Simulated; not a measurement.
# KCd4P3, PBE: a self-consistent calculation at fixed positions

Program: an electronic-structure code (development build), plane waves with its own PAW datasets. The cell matches entry 4326069 of the Crystallography Open Database, at 0.975 times its volume per atom.

## Input

Lengths are in Å, energies in eV and positions fractional. Keys for the starting density, mixing and convergence are left out.

```yaml
crystal:
  lattice:
    - [4.317186, 0.0, 0.0]
    - [-2.158593, 3.738797, 0.0]
    - [-2.158593, 1.246266, 11.695563]
  atoms:
    - { symbol: K, position: [0.5, 0.5, 0.5] }
    - { symbol: Cd, position: [0.09027, 0.90973, 0.27081] }
    - { symbol: Cd, position: [0.90973, 0.09027, 0.72919] }
    - { symbol: Cd, position: [0.30177, 0.69823, 0.90531] }
    - { symbol: Cd, position: [0.69823, 0.30177, 0.09469] }
    - { symbol: P, position: [0.22904, 0.77096, 0.68712] }
    - { symbol: P, position: [0.77096, 0.22904, 0.31288] }
    - { symbol: P, position: [0.0, 0.0, 0.0] }
kpoints:
  mp_grid: { grid: [5, 5, 2], shift: [0.5, 0.5, 0.0] }
magnetization:
  spin_polarized: false
scf:
  occupations: { method: gaussian, width: 0.0202 }
  lower_state_search: "off"
hamiltonian:
  pseudopotentials: { kind: paw }
  xc: pbe
total_charge: -2
basis:
  ecutwfc: 420
```

## Result

- Free energy: -36803.0154 eV per cell, -4600.3769 eV per atom (its zero depends on the PAW datasets)
- Energy extrapolated to zero smearing: -36803.0133 eV per cell
- Valence electrons: 106
- k-points at the start of the run: 18
- Spin: not polarised

Electrons near each atom are the smooth valence density's integral over a sphere (radii in Å: K 1.40, Cd 1.40, P 1.39). The spheres may overlap, only waves up to 11 Å⁻¹ are summed, and the values aren't ionic charges.

| Atom | Electrons |
|---|---|
| K 1 | 7.93 |
| Cd 2 | 18.95 |
| Cd 3 | 18.95 |
| Cd 4 | 18.92 |
| Cd 5 | 18.92 |
| P 6 | 4.70 |
| P 7 | 4.70 |
| P 8 | 4.56 |

Long-wave Fourier components of the smooth valence density, as its integral over the cell times exp(-iG·r), in electrons:

| h k l | d, Å | Re | Im |
|---|---|---|---|
| 0 0 1 | 11.696 | 19.6 | 0.00 |
| 0 0 2 | 5.848 | -15.2 | 0.00 |
| 0 0 3 | 3.898 | 7.27 | 0.00 |
| 0 1 0 | 3.718 | 13.4 | 0.00 |
| 1 -1 -1 | 3.718 | 13.4 | 0.00 |
| 1 0 0 | 3.718 | 13.4 | 0.00 |
| 0 1 1 | 3.657 | -7.92 | 0.00 |
| 1 -1 0 | 3.657 | -7.90 | 0.00 |
| 1 0 -1 | 3.657 | -7.92 | 0.00 |
| 0 1 -1 | 3.439 | 1.07 | 0.00 |
| 1 0 1 | 3.439 | 1.07 | 0.00 |
| 1 -1 -2 | 3.439 | 1.11 | 0.00 |
| 0 1 2 | 3.300 | -56.3 | 0.00 |
| 1 -1 1 | 3.300 | -56.3 | 0.00 |

This state isn't known to be the ground state.
